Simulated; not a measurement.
# La4Ni4O12, PBE +U: a self-consistent calculation at fixed positions

Program: an electronic-structure code (development build), plane waves with its own PAW datasets. The cell matches entry 1000308 of the Crystallography Open Database, at 0.960 times its volume per atom.

## Input

Lengths are in Å, energies in eV and positions fractional. Keys for the starting density, mixing and convergence are left out.

```yaml
crystal:
  lattice:
    - [0.0, 3.10603933, 8.61625084]
    - [5.3798174, 0.0, 0.0]
    - [0.0, -3.10603933, 4.30812542]
  atoms:
    - { symbol: La, position: [0.25, 0.0, 0.25] }
    - { symbol: La, position: [0.75, 0.5, 0.25] }
    - { symbol: La, position: [0.25, 0.5, 0.75] }
    - { symbol: La, position: [0.75, 0.0, 0.75] }
    - { symbol: Ni, position: [0.0, 0.0, 0.0] }
    - { symbol: Ni, position: [0.5, 0.5, 0.0] }
    - { symbol: Ni, position: [0.0, 0.5, 0.5] }
    - { symbol: Ni, position: [0.5, 0.0, 0.5] }
    - { symbol: O, position: [0.25, 0.5468, 0.25] }
    - { symbol: O, position: [0.75, 0.0468, 0.25] }
    - { symbol: O, position: [0.0234, 0.2266, 0.7032] }
    - { symbol: O, position: [0.5234, 0.7266, 0.7032] }
    - { symbol: O, position: [0.4766, 0.2266, 0.7968] }
    - { symbol: O, position: [0.9766, 0.7266, 0.7968] }
    - { symbol: O, position: [0.25, 0.9532, 0.75] }
    - { symbol: O, position: [0.75, 0.4532, 0.75] }
    - { symbol: O, position: [0.4766, 0.2734, 0.2968] }
    - { symbol: O, position: [0.9766, 0.7734, 0.2968] }
    - { symbol: O, position: [0.0234, 0.2734, 0.2032] }
    - { symbol: O, position: [0.5234, 0.7734, 0.2032] }
kpoints:
  mp_grid: { grid: [3, 4, 4], shift: [0.5, 0.0, 0.5] }
magnetization:
  spin_polarized: true
scf:
  occupations: { method: fermi_dirac }
hamiltonian:
  pseudopotentials: { kind: paw }
  xc: pbe
  hubbard:
    projectors: all-electron-ortho-atomic
    sites: [{ species: Ni, l: d, u_eff: 4.5 }]
basis:
  ecutwfc: 420
```

## Result

- Free energy: -55173.7710 eV per cell, -2758.6885 eV per atom (its zero depends on the PAW datasets)
- Energy extrapolated to zero smearing: -55173.7280 eV per cell
- Valence electrons: 188
- k-points at the start of the run: 18
- Spin: collinear
- Total spin moment of the cell: about 4.0 μB

Electrons near each atom are the smooth valence density's integral over a sphere (radii in Å: La 1.40, Ni 1.38, O 0.95). The spheres may overlap, only waves up to 11 Å⁻¹ are summed, and the values aren't ionic charges. The spin moments are the program's own, from other spheres that don't overlap.

| Atom | Electrons | Spin moment, μB |
|---|---|---|
| La 1 | 8.26 | 0.00 |
| La 2 | 8.26 | 0.00 |
| La 3 | 8.26 | 0.00 |
| La 4 | 8.26 | 0.00 |
| Ni 5 | 18.81 | 1.12 |
| Ni 6 | 18.81 | 1.12 |
| Ni 7 | 18.81 | 1.12 |
| Ni 8 | 18.81 | 1.12 |
| O 9 | 5.73 | -0.06 |
| O 10 | 5.73 | -0.06 |
| O 11 | 5.72 | -0.06 |
| O 12 | 5.72 | -0.06 |
| O 13 | 5.72 | -0.06 |
| O 14 | 5.72 | -0.06 |
| O 15 | 5.73 | -0.06 |
| O 16 | 5.73 | -0.06 |
| O 17 | 5.72 | -0.06 |
| O 18 | 5.72 | -0.06 |
| O 19 | 5.72 | -0.06 |
| O 20 | 5.72 | -0.06 |

Long-wave Fourier components of the smooth valence density, as its integral over the cell times exp(-iG·r), in electrons:

| h k l | d, Å | Re | Im |
|---|---|---|---|
| 2 0 0 | 3.779 | 54.8 | 0.00 |
| 1 1 1 | 3.779 | 54.8 | 0.00 |
| 1 -1 1 | 3.779 | 54.8 | 0.00 |
| 1 1 -1 | 2.690 | 45.9 | 0.00 |
| 1 -1 -1 | 2.690 | 45.9 | 0.00 |
| 0 2 0 | 2.690 | 45.9 | 0.00 |
| 2 0 2 | 2.655 | 48.1 | 0.00 |
| 3 1 1 | 2.655 | 48.1 | 0.00 |
| 3 -1 1 | 2.655 | 48.1 | 0.00 |
| 3 1 0 | 2.282 | -16.3 | 0.00 |
| 3 -1 0 | 2.282 | 16.3 | 0.00 |
| 1 1 2 | 2.282 | -16.3 | 0.00 |
| 1 -1 2 | 2.282 | 16.3 | 0.00 |
| 2 2 1 | 2.282 | 16.3 | 0.00 |

This state isn't known to be the ground state.
